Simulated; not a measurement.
# F6SnCd, a composed functional: a self-consistent calculation at fixed positions

Program: an electronic-structure code (development build), plane waves with its own PAW datasets. The cell is a crystal's, with a point defect. It was generated, and needn't be a real material.

## Input

Lengths are in Å, energies in eV and positions fractional. Keys for the starting density, mixing and convergence are left out.

```yaml
crystal:
  lattice:
    - [5.319539, 0.153004, 0.159905]
    - [-2.527264, 4.607901, -0.051412]
    - [0.05529, -3.093331, 4.664216]
  atoms:
    - { symbol: F, position: [0.406408, 0.236508, 0.254677] }
    - { symbol: F, position: [0.999265, 0.410103, 0.238858] }
    - { symbol: F, position: [0.815191, 0.841395, 0.248415] }
    - { symbol: F, position: [0.579386, 0.779204, 0.757989] }
    - { symbol: F, position: [0.987332, 0.564256, 0.757156] }
    - { symbol: Sn, position: [0.188, 0.182431, 0.740705] }
    - { symbol: Cd, position: [0.487508, 0.992108, 0.490943] }
    - { symbol: F, position: [0.007007, 0.015331, 0.013095] }
kpoints:
  mp_grid: { grid: [4, 5, 4], shift: [0.0, 0.5, 0.5] }
magnetization:
  spin_polarized: false
scf:
  occupations: { method: fermi_dirac }
  lower_state_search: "off"
hamiltonian:
  pseudopotentials: { kind: paw }
  xc: { exchange: rpbe, correlation: lda }
basis:
  ecutwfc: 420
```

## Result

- Free energy: -19315.4621 eV per cell, -2414.4328 eV per atom (its zero depends on the PAW datasets)
- Energy extrapolated to zero smearing: -19315.3291 eV per cell
- Valence electrons: 76
- k-points at the start of the run: 40
- Spin: not polarised

Electrons near each atom are the smooth valence density's integral over a sphere (radii in Å: F 0.96, Sn 1.40, Cd 1.40). The spheres may overlap, only waves up to 11 Å⁻¹ are summed, and the values aren't ionic charges.

| Atom | Electrons |
|---|---|
| F 1 | 6.57 |
| F 2 | 6.53 |
| F 3 | 6.62 |
| F 4 | 6.59 |
| F 5 | 6.57 |
| Sn 6 | 11.99 |
| Cd 7 | 18.60 |
| F 8 | 6.53 |

Long-wave Fourier components of the smooth valence density, as its integral over the cell times exp(-iG·r), in electrons:

| h k l | d, Å | Re | Im |
|---|---|---|---|
| 0 0 1 | 4.677 | -9.97 | 2.68 |
| 1 0 0 | 4.565 | -1.92 | -5.26 |
| 0 1 -1 | 4.425 | -7.02 | 0.12 |
| 1 -1 0 | 4.235 | 0.50 | 1.19 |
| 0 1 0 | 3.910 | 19.5 | -4.37 |
| 1 -1 1 | 3.875 | 16.3 | 3.88 |
| 1 0 -1 | 3.820 | 13.8 | 0.74 |
| 1 0 1 | 2.900 | 24.9 | 2.45 |
| 0 1 -2 | 2.793 | 21.3 | 2.86 |
| 1 1 -1 | 2.758 | 3.88 | 3.50 |
| 1 -1 -1 | 2.708 | 19.6 | -0.28 |
| 2 -1 0 | 2.653 | 3.97 | -1.56 |
| 1 -2 1 | 2.625 | 1.48 | 1.56 |
| 1 -1 2 | 2.433 | -13.6 | -3.62 |

This state isn't known to be the ground state.
